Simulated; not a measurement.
# Au4Sr2O8, r2SCAN: a self-consistent calculation at fixed positions

Program: an electronic-structure code (development build), plane waves with its own PAW datasets. The cell is strained, with displaced atoms. It was generated, and needn't be a real material.

## Input

Lengths are in Å, energies in eV and positions fractional. Keys for the starting density, mixing and convergence are left out.

```yaml
crystal:
  lattice:
    - [0.029139, 6.182377, 0.140948]
    - [6.208688, 0.029139, -0.185404]
    - [3.271416, 2.989822, -5.162064]
  atoms:
    - { symbol: Au, position: [0.505391, 0.506375, 0.005005] }
    - { symbol: Au, position: [0.005646, 0.526576, 0.48266] }
    - { symbol: Au, position: [0.006444, 0.518429, 0.998728] }
    - { symbol: Au, position: [3.3e-05, 0.007623, 0.49227] }
    - { symbol: Sr, position: [0.390903, 0.154261, 0.717467] }
    - { symbol: Sr, position: [0.588236, 0.859711, 0.248953] }
    - { symbol: O, position: [0.369671, 0.457298, 0.319973] }
    - { symbol: O, position: [0.966336, 0.339031, 0.824286] }
    - { symbol: O, position: [0.787375, 0.197045, 0.336854] }
    - { symbol: O, position: [0.665832, 0.835774, 0.877019] }
    - { symbol: O, position: [0.689572, 0.547143, 0.60455] }
    - { symbol: O, position: [0.040495, 0.686968, 0.130522] }
    - { symbol: O, position: [0.216827, 0.800802, 0.651207] }
    - { symbol: O, position: [0.308959, 0.148941, 0.122529] }
kpoints:
  mp_grid: { grid: [4, 4, 4], shift: [0.0, 0.0, 0.0] }
magnetization:
  spin_polarized: false
scf:
  occupations: { method: fermi_dirac, width: 0.1202 }
  lower_state_search: "off"
hamiltonian:
  pseudopotentials: { kind: paw }
  xc: r2scan
basis:
  ecutwfc: 500
```

## Result

- Free energy: -64305.5891 eV per cell, -4593.2564 eV per atom (its zero depends on the PAW datasets)
- Energy extrapolated to zero smearing: -64305.5811 eV per cell
- Valence electrons: 144
- k-points at the start of the run: 36
- Spin: not polarised

Electrons near each atom are the smooth valence density's integral over a sphere (radii in Å: Au 1.40, Sr 1.40, O 0.95). The spheres may overlap, only waves up to 11 Å⁻¹ are summed, and the values aren't ionic charges.

| Atom | Electrons |
|---|---|
| Au 1 | 18.50 |
| Au 2 | 18.58 |
| Au 3 | 18.82 |
| Au 4 | 17.90 |
| Sr 5 | 8.03 |
| Sr 6 | 8.05 |
| O 7 | 5.81 |
| O 8 | 5.72 |
| O 9 | 5.68 |
| O 10 | 5.73 |
| O 11 | 5.75 |
| O 12 | 5.90 |
| O 13 | 5.72 |
| O 14 | 5.61 |

Long-wave Fourier components of the smooth valence density, as the integral over the cell of the density times exp(-iG·r), in electrons:

| h k l | d, Å | Re | Im |
|---|---|---|---|
| 0 1 1 | 5.453 | -24.4 | 3.24 |
| 1 0 0 | 5.402 | 22.5 | -1.01 |
| 1 0 1 | 5.188 | -24.2 | -0.10 |
| 0 1 0 | 5.171 | -28.4 | 4.77 |
| 0 0 1 | 5.129 | 0.03 | -3.93 |
| 1 1 1 | 4.401 | -2.98 | -1.86 |
| 1 -1 0 | 4.351 | -2.89 | -3.71 |
| 1 -1 -1 | 3.447 | -7.33 | 3.76 |
| 1 1 2 | 3.357 | 4.12 | 1.51 |
| 1 1 0 | 3.324 | -9.08 | 1.15 |
| 1 -1 1 | 3.203 | 6.99 | 0.79 |
| 0 2 1 | 3.100 | -9.50 | -1.44 |
| 2 0 1 | 3.089 | 9.27 | -6.02 |
| 0 1 2 | 3.073 | -18.5 | 5.04 |

This state isn't known to be the ground state.
